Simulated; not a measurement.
# Pr2Tm2Se6, r2SCAN +U: a self-consistent calculation at fixed positions

Program: an electronic-structure code (development build), plane waves with its own PAW datasets. The cell is a known structure type with other elements put in, at an estimated volume. It was generated, and needn't be a real material.

## Input

Lengths are in Å, energies in eV and positions fractional. Keys for the starting density, mixing and convergence are left out.

```yaml
crystal:
  lattice:
    - [3.96440173, 0.0, 0.0]
    - [1.98220037, -6.43180818, 0.0]
    - [0.0, 0.0, -9.76451141]
  atoms:
    - { symbol: Pr, position: [0.74823, 0.50354, 0.75] }
    - { symbol: Pr, position: [0.25177, 0.49646, 0.25] }
    - { symbol: Tm, position: [0.0, 0.0, 0.0] }
    - { symbol: Tm, position: [0.0, 0.0, 0.5] }
    - { symbol: Se, position: [0.35622, 0.28756, 0.93766] }
    - { symbol: Se, position: [0.64378, 0.71244, 0.43766] }
    - { symbol: Se, position: [0.64378, 0.71244, 0.06234] }
    - { symbol: Se, position: [0.35622, 0.28756, 0.56234] }
    - { symbol: Se, position: [0.08646, 0.82708, 0.75] }
    - { symbol: Se, position: [0.91354, 0.17292, 0.25] }
kpoints:
  mp_grid: { grid: [5, 3, 2], shift: [0.0, 0.0, 0.5] }
magnetization:
  spin_polarized: true
scf:
  occupations: { method: fermi_dirac, width: 0.0804 }
hamiltonian:
  pseudopotentials: { kind: paw }
  xc: r2scan
  hubbard:
    projectors: atomic
    sites:
      - { species: Pr, l: f, u_eff: 4.49 }
      - { species: Tm, l: f, u_eff: 7.44 }
basis:
  ecutwfc: 500
```

## Result

- Free energy: -72631.3699 eV per cell, -7263.1370 eV per atom (its zero depends on the PAW datasets)
- Energy extrapolated to zero smearing: -72631.3698 eV per cell
- Valence electrons: 168
- k-points at the start of the run: 8
- Spin: collinear
- Total spin moment of the cell: about 8.0 μB

Electrons near each atom are the smooth valence density's integral over a sphere (radii in Å: Pr 1.40, Tm 1.40, Se 1.40). The spheres may overlap, only waves up to 11 Å⁻¹ are summed, and the values aren't ionic charges. The spin moments are the program's own, from other spheres that don't overlap.

| Atom | Electrons | Spin moment, μB |
|---|---|---|
| Pr 1 | 10.29 | 1.99 |
| Pr 2 | 10.29 | 1.99 |
| Tm 3 | 20.73 | 2.01 |
| Tm 4 | 20.73 | 2.01 |
| Se 5 | 15.21 | -0.03 |
| Se 6 | 15.21 | -0.03 |
| Se 7 | 15.21 | -0.03 |
| Se 8 | 15.21 | -0.03 |
| Se 9 | 15.33 | -0.02 |
| Se 10 | 15.33 | -0.02 |

Long-wave Fourier components of the smooth valence density, as its integral over the cell times exp(-iG·r), in electrons:

| h k l | d, Å | Re | Im |
|---|---|---|---|
| 0 1 0 | 6.432 | 20.4 | 0.00 |
| 0 1 1 | 5.371 | -4.50 | 0.00 |
| 0 1 -1 | 5.371 | 4.50 | 0.00 |
| 0 0 2 | 4.882 | 31.9 | 0.00 |
| 0 1 2 | 3.889 | 30.1 | 0.00 |
| 0 1 -2 | 3.889 | 30.1 | 0.00 |
| 1 0 0 | 3.789 | 25.1 | 0.00 |
| 1 1 0 | 3.789 | 25.1 | 0.00 |
| 1 0 1 | 3.532 | 13.5 | 0.00 |
| 1 0 -1 | 3.532 | -13.5 | 0.00 |
| 1 1 1 | 3.532 | -13.5 | 0.00 |
| 1 1 -1 | 3.532 | 13.5 | 0.00 |
| 0 2 0 | 3.216 | -9.33 | 0.00 |
| 0 2 1 | 3.054 | -25.4 | 0.00 |

This state isn't known to be the ground state. An open f shell has many self-consistent states, and a run often ends in a higher one.
